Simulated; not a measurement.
# O4Cs4Cu4, PBE +U: a self-consistent calculation at fixed positions

Program: an electronic-structure code (development build), plane waves with its own PAW datasets. The cell matches entry 1536681 of the Crystallography Open Database, at 0.986 times its volume per atom.

## Input

Lengths are in Å, energies in eV and positions fractional. Keys for the starting density, mixing and convergence are left out.

```yaml
crystal:
  lattice:
    - [-5.06125459, -5.09409403, 2.93514951]
    - [-5.06125459, 5.09409403, -2.93514951]
    - [0.0, 5.09409403, 2.93514951]
  atoms:
    - { symbol: O, position: [0.44185, 0.30815, 0.8679] }
    - { symbol: O, position: [0.94185, 0.80815, 0.8679] }
    - { symbol: O, position: [0.05895, 0.19105, 0.1337] }
    - { symbol: O, position: [0.55895, 0.69105, 0.1337] }
    - { symbol: Cs, position: [0.21125, 0.53875, 0.3275] }
    - { symbol: Cs, position: [0.71125, 0.03875, 0.3275] }
    - { symbol: Cs, position: [0.28875, 0.96125, 0.6725] }
    - { symbol: Cs, position: [0.78875, 0.46125, 0.6725] }
    - { symbol: Cu, position: [0.0031, 0.9969, 0.0062] }
    - { symbol: Cu, position: [0.5031, 0.4969, 0.0062] }
    - { symbol: Cu, position: [0.2531, 0.2469, 0.0062] }
    - { symbol: Cu, position: [0.7531, 0.7469, 0.0062] }
kpoints:
  mp_grid: { grid: [3, 3, 4], shift: [0.0, 0.0, 0.5] }
magnetization:
  spin_polarized: true
scf:
  occupations: { method: cold, width: 0.1864 }
hamiltonian:
  pseudopotentials: { kind: paw }
  xc: pbe
  hubbard:
    projectors: all-electron-ortho-atomic
    sites: [{ species: Cu, l: d, u_eff: 2.72 }]
basis:
  ecutwfc: 420
```

## Result

- Free energy: -51453.4053 eV per cell, -4287.7838 eV per atom (its zero depends on the PAW datasets)
- Energy extrapolated to zero smearing: -51453.4053 eV per cell
- Valence electrons: 136
- k-points at the start of the run: 12
- Spin: collinear, with every site's spin moment under 0.01 μB

Electrons near each atom are the smooth valence density's integral over a sphere (radii in Å: O 0.95, Cs 1.40, Cu 1.40). The spheres may overlap, only waves up to 11 Å⁻¹ are summed, and the values aren't ionic charges.

| Atom | Electrons |
|---|---|
| O 1 | 5.62 |
| O 2 | 5.62 |
| O 3 | 5.62 |
| O 4 | 5.62 |
| Cs 5 | 6.70 |
| Cs 6 | 6.70 |
| Cs 7 | 6.70 |
| Cs 8 | 6.70 |
| Cu 9 | 19.12 |
| Cu 10 | 19.12 |
| Cu 11 | 19.12 |
| Cu 12 | 19.12 |

Long-wave Fourier components of the smooth valence density, as the integral over the cell of the density times exp(-iG·r), in electrons:

| h k l | d, Å | Re | Im |
|---|---|---|---|
| 1 -1 -1 | 5.094 | 52.8 | 0.00 |
| 0 0 1 | 5.086 | 72.6 | -2.76 |
| 1 -1 0 | 5.086 | 72.6 | -2.76 |
| 0 2 1 | 3.590 | -33.6 | 0.00 |
| 2 0 -1 | 3.590 | 33.6 | 0.00 |
| 0 2 0 | 3.588 | -0.38 | -0.07 |
| 1 1 1 | 3.588 | -0.38 | 0.07 |
| 1 1 -1 | 3.588 | 0.38 | 0.07 |
| 2 0 0 | 3.588 | 0.38 | -0.07 |
| 1 -1 -2 | 2.940 | 54.6 | 2.18 |
| 2 -2 -1 | 2.940 | 54.6 | -2.18 |
| 1 -1 1 | 2.935 | 86.3 | -4.66 |
| 2 -2 -2 | 2.547 | 35.2 | 0.00 |
| 0 0 2 | 2.543 | 47.2 | -4.14 |

This state isn't known to be the ground state.
